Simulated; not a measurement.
# Mg6Ge4, r2SCAN: a self-consistent calculation at fixed positions

Program: an electronic-structure code (development build), plane waves with its own PAW datasets. The cell is a known structure type with other elements put in, at an estimated volume, with no exact symmetry. It was generated, and needn't be a real material.

## Input

Lengths are in Å, energies in eV and positions fractional. Keys for the starting density, mixing and convergence are left out.

```yaml
crystal:
  lattice:
    - [6.10433462, -0.03540731, 0.06230964]
    - [-0.03540731, 6.0279116, -0.02837959]
    - [0.06230964, -0.02837959, 5.99883284]
  atoms:
    - { symbol: Mg, position: [0.009264, 0.533181, 0.500311] }
    - { symbol: Mg, position: [0.000139, 0.500099, 0.957411] }
    - { symbol: Mg, position: [0.528795, 0.002391, 0.477165] }
    - { symbol: Mg, position: [0.993218, 0.965846, 0.52356] }
    - { symbol: Mg, position: [0.505458, 0.00252, 0.983024] }
    - { symbol: Mg, position: [0.473932, 0.493815, 0.016418] }
    - { symbol: Ge, position: [0.254956, 0.275668, 0.254016] }
    - { symbol: Ge, position: [0.278427, 0.782157, 0.742717] }
    - { symbol: Ge, position: [0.699278, 0.783454, 0.246488] }
    - { symbol: Ge, position: [0.723393, 0.280264, 0.776432] }
kpoints:
  mp_grid: { grid: [3, 3, 3], shift: [0.0, 0.5, 0.5] }
magnetization:
  spin_polarized: false
scf:
  occupations: { method: fermi_dirac, width: 0.0145 }
  lower_state_search: "off"
hamiltonian:
  pseudopotentials: { kind: paw }
  xc: r2scan
basis:
  ecutwfc: 500
```

## Result

- Free energy: -28767.0135 eV per cell, -2876.7013 eV per atom (its zero depends on the PAW datasets)
- Energy extrapolated to zero smearing: -28767.0121 eV per cell
- Valence electrons: 116
- k-points at the start of the run: 14
- Spin: not polarised

Electrons near each atom are the smooth valence density's integral over a sphere (radii in Å: Mg 1.40, Ge 1.40). The spheres may overlap, only waves up to 11 Å⁻¹ are summed, and the values aren't ionic charges.

| Atom | Electrons |
|---|---|
| Mg 1 | 9.02 |
| Mg 2 | 9.05 |
| Mg 3 | 9.36 |
| Mg 4 | 9.01 |
| Mg 5 | 9.30 |
| Mg 6 | 9.28 |
| Ge 7 | 13.05 |
| Ge 8 | 13.17 |
| Ge 9 | 13.18 |
| Ge 10 | 13.13 |

Long-wave Fourier components of the smooth valence density, as its integral over the cell times exp(-iG·r), in electrons:

| h k l | d, Å | Re | Im |
|---|---|---|---|
| 1 0 0 | 6.103 | -8.54 | -0.29 |
| 0 1 0 | 6.027 | 0.76 | 2.94 |
| 0 0 1 | 5.998 | 1.27 | 2.25 |
| 1 0 1 | 4.322 | -17.2 | 5.10 |
| 1 -1 0 | 4.313 | -17.2 | 2.96 |
| 0 1 -1 | 4.271 | -15.6 | -4.74 |
| 1 1 0 | 4.264 | -16.7 | 4.25 |
| 1 0 -1 | 4.235 | -16.3 | -3.93 |
| 0 1 1 | 4.232 | -16.6 | -6.45 |
| 1 -1 1 | 3.538 | 10.1 | -39.9 |
| 1 1 1 | 3.488 | 6.47 | 36.3 |
| 1 -1 -1 | 3.467 | -12.1 | 42.9 |
| 1 1 -1 | 3.463 | -3.72 | -42.8 |
| 2 0 0 | 3.051 | 5.69 | -6.02 |

This state isn't known to be the ground state.
